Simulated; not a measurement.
# P6Zn6Pr2, PBE: a self-consistent calculation at fixed positions

Program: an electronic-structure code (development build), plane waves with its own PAW datasets. The cell is disordered. It was generated, and needn't be a real material.

## Input

Lengths are in Å, energies in eV and positions fractional. Keys for the starting density, mixing and convergence are left out.

```yaml
crystal:
  lattice:
    - [6.911632, -0.027714, 0.196476]
    - [-0.385906, 6.782552, -0.058561]
    - [-0.889393, 2.185877, 6.656893]
  atoms:
    - { symbol: P, position: [0.991947, 0.831582, 0.845019] }
    - { symbol: P, position: [0.286411, 0.564349, 0.165027] }
    - { symbol: P, position: [0.947676, 0.59859, 0.618328] }
    - { symbol: P, position: [0.986368, 0.427576, 0.008364] }
    - { symbol: Zn, position: [0.327582, 0.830577, 0.403786] }
    - { symbol: Zn, position: [0.982986, 0.73312, 0.232686] }
    - { symbol: Zn, position: [0.824174, 0.212168, 0.780433] }
    - { symbol: Zn, position: [0.612309, 0.13968, 0.101928] }
    - { symbol: Zn, position: [0.18349, 0.09373, 0.046925] }
    - { symbol: Zn, position: [0.770488, 0.354001, 0.370794] }
    - { symbol: P, position: [0.609924, 0.720984, 0.243821] }
    - { symbol: P, position: [0.758936, 0.948152, 0.465013] }
    - { symbol: Pr, position: [0.218878, 0.208166, 0.563646] }
    - { symbol: Pr, position: [0.572178, 0.622794, 0.830702] }
kpoints:
  mp_grid: { grid: [3, 3, 3], shift: [0.0, 0.0, 0.0] }
magnetization:
  spin_polarized: false
scf:
  occupations: { method: fermi_dirac }
  lower_state_search: "off"
hamiltonian:
  pseudopotentials: { kind: paw }
  xc: pbe
basis:
  ecutwfc: 420
```

## Result

- Free energy: -38315.3575 eV per cell, -2736.8112 eV per atom (its zero depends on the PAW datasets)
- Energy extrapolated to zero smearing: -38314.7899 eV per cell
- Valence electrons: 128
- k-points at the start of the run: 14
- Spin: not polarised

Electrons near each atom are the smooth valence density's integral over a sphere (radii in Å: P 1.39, Zn 1.40, Pr 1.40). The spheres may overlap, only waves up to 11 Å⁻¹ are summed, and the values aren't ionic charges.

| Atom | Electrons |
|---|---|
| P 1 | 4.31 |
| P 2 | 4.35 |
| P 3 | 4.31 |
| P 4 | 4.34 |
| Zn 5 | 11.13 |
| Zn 6 | 11.21 |
| Zn 7 | 11.12 |
| Zn 8 | 11.05 |
| Zn 9 | 11.05 |
| Zn 10 | 11.08 |
| P 11 | 4.42 |
| P 12 | 4.26 |
| Pr 13 | 10.30 |
| Pr 14 | 10.34 |

Long-wave Fourier components of the smooth valence density, as its integral over the cell times exp(-iG·r), in electrons:

| h k l | d, Å | Re | Im |
|---|---|---|---|
| 1 0 0 | 6.876 | 8.99 | 8.15 |
| 0 0 1 | 6.695 | 3.07 | -13.4 |
| 0 1 0 | 6.460 | 5.90 | -5.24 |
| 0 1 1 | 5.571 | 15.2 | -8.50 |
| 1 0 -1 | 5.017 | 4.79 | 2.01 |
| 1 -1 0 | 4.785 | -11.0 | -9.71 |
| 1 1 0 | 4.635 | 9.06 | -14.9 |
| 1 0 1 | 4.603 | -5.85 | 4.54 |
| 1 -1 -1 | 4.555 | 22.5 | -17.1 |
| 1 1 1 | 4.133 | 11.0 | 10.8 |
| 0 1 -1 | 4.071 | -6.41 | -1.97 |
| 1 1 -1 | 3.554 | -9.61 | 5.28 |
| 1 -1 1 | 3.455 | -7.93 | 12.9 |
| 2 0 0 | 3.438 | -14.8 | -3.56 |

This state isn't known to be the ground state.
